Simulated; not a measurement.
# O4V2, r2SCAN with spin-orbit coupling: a self-consistent calculation at fixed positions

Program: an electronic-structure code (development build), plane waves with its own PAW datasets. The cell is strained, with displaced atoms. It was generated, and needn't be a real material.

## Input

Lengths are in Å, energies in eV and positions fractional. Keys for the starting density, mixing and convergence are left out.

```yaml
crystal:
  lattice:
    - [4.479428, 0.008154, 0.149706]
    - [0.008154, 4.629687, -0.003127]
    - [0.095186, -0.001988, 2.824473]
  atoms:
    - { symbol: O, position: [0.277319, 0.296941, 0.921551] }
    - { symbol: O, position: [0.205467, 0.799924, 0.517373] }
    - { symbol: O, position: [0.684904, 0.676747, 0.016714] }
    - { symbol: O, position: [0.841641, 0.225555, 0.455032] }
    - { symbol: V, position: [0.019151, 0.009588, 0.988122], spin: 2, spin_axis: [0.03368, -0.0007, 0.99943] }
    - { symbol: V, position: [0.456637, 0.52868, 0.553386], spin: 2, spin_axis: [0.03368, -0.0007, 0.99943] }
kpoints:
  mp_grid: { grid: [4, 4, 6], shift: [0.5, 0.0, 0.0] }
magnetization:
  noncollinear: true
  spin_orbit: true
scf:
  occupations: { method: fermi_dirac }
hamiltonian:
  pseudopotentials: { kind: paw_fr }
  xc: r2scan
basis:
  ecutwfc: 500
```

## Result

- Free energy: -8110.4356 eV per cell, -1351.7393 eV per atom (its zero depends on the PAW datasets)
- Energy extrapolated to zero smearing: -8110.4043 eV per cell
- Valence electrons: 50
- k-points at the start of the run: 96
- Spin: spinor wavefunctions
- Total spin moment of the cell: about (0.1, 0.0, 2.0) μB

Electrons near each atom are the smooth valence density's integral over a sphere (radii in Å: O 0.95, V 1.40). The spheres may overlap, only waves up to 11 Å⁻¹ are summed, and the values aren't ionic charges. The spin moments are the program's own, under a smooth weight round each atom that overlaps its neighbours', so an atom can show some of a neighbour's spin and they needn't add up to the total.

| Atom | Electrons | Spin moment (x, y, z), μB |
|---|---|---|
| O 1 | 5.92 | 0.01, 0.00, 0.17 |
| O 2 | 5.95 | 0.01, 0.00, 0.23 |
| O 3 | 5.77 | 0.00, 0.00, 0.12 |
| O 4 | 5.75 | 0.00, 0.00, 0.10 |
| V 5 | 13.81 | 0.04, 0.00, 1.10 |
| V 6 | 14.33 | 0.03, 0.00, 0.79 |

Long-wave Fourier components of the smooth valence density, as the integral over the cell of the density times exp(-iG·r), in electrons:

| h k l | d, Å | Re | Im |
|---|---|---|---|
| 0 1 0 | 4.630 | -1.30 | 0.69 |
| 1 0 0 | 4.472 | 1.65 | -4.87 |
| 1 1 0 | 3.222 | 18.7 | -4.35 |
| 1 -1 0 | 3.211 | 18.1 | 4.11 |
| 0 0 1 | 2.820 | 0.09 | 4.07 |
| 1 0 1 | 2.461 | 12.3 | -0.63 |
| 0 1 -1 | 2.410 | 8.58 | 0.71 |
| 0 1 1 | 2.406 | 9.10 | -3.57 |
| 1 0 -1 | 2.316 | 3.71 | 3.85 |
| 0 2 0 | 2.315 | 1.22 | -3.03 |
| 2 0 0 | 2.236 | 1.69 | 1.74 |
| 1 1 1 | 2.174 | -12.4 | -0.70 |
| 1 -1 1 | 2.172 | 12.3 | 0.94 |
| 1 1 -1 | 2.074 | -8.87 | -2.18 |

This state isn't known to be the ground state.
